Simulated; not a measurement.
# Li, r2SCAN: a self-consistent calculation at fixed positions

Program: an electronic-structure code (development build), plane waves with its own PAW datasets. The system is an isolated atom, molecule or cluster in a periodic box.

## Input

Lengths are in Å, energies in eV and positions fractional. Keys for the starting density, mixing and convergence are left out.

```yaml
crystal:
  lattice:
    - [9.951737, 0.0, 0.0]
    - [0.0, 11.673824, 0.0]
    - [0.0, 0.0, 10.496221]
  atoms:
    - { symbol: Li, position: [0.447022, 0.315897, 0.529029] }
kpoints:
  mp_grid: { grid: [1, 1, 1], shift: [0.0, 0.0, 0.0] }
magnetization:
  spin_polarized: false
scf:
  occupations: { method: fermi_dirac, width: 0.1161 }
  lower_state_search: "off"
hamiltonian:
  pseudopotentials: { kind: paw }
  xc: r2scan
basis:
  ecutwfc: 500
```

## Result

- Free energy: -203.3481 eV per cell, -203.3481 eV per atom (its zero depends on the PAW datasets)
- Energy extrapolated to zero smearing: -203.2676 eV per cell
- Valence electrons: 3
- k-points at the start of the run: 1
- Spin: not polarised

Electrons near each atom are the smooth valence density's integral over a sphere (radii in Å: Li 1.40). The spheres may overlap, only waves up to 11 Å⁻¹ are summed, and the values aren't ionic charges.

| Atom | Electrons |
|---|---|
| Li 1 | 2.18 |

Long-wave Fourier components of the smooth valence density, as its integral over the cell times exp(-iG·r), in electrons:

| h k l | d, Å | Re | Im |
|---|---|---|---|
| 0 1 0 | 11.674 | -1.11 | -2.52 |
| 0 0 1 | 10.496 | -2.66 | 0.49 |
| 1 0 0 | 9.952 | -2.52 | -0.87 |
| 0 1 1 | 7.805 | 1.42 | 2.09 |
| 0 1 -1 | 7.805 | 0.58 | 2.46 |
| 1 1 0 | 7.573 | 0.20 | 2.49 |
| 1 -1 0 | 7.573 | 1.70 | -1.83 |
| 1 0 1 | 7.222 | 2.43 | 0.37 |
| 1 0 -1 | 7.222 | 2.14 | 1.21 |
| 1 1 1 | 6.142 | -0.61 | -2.25 |
| 1 1 -1 | 6.142 | 0.24 | -2.32 |
| 1 -1 1 | 6.142 | -1.25 | 1.97 |
| 1 -1 -1 | 6.142 | -1.87 | 1.40 |
| 0 2 0 | 5.837 | -1.56 | 1.69 |

This state isn't known to be the ground state.
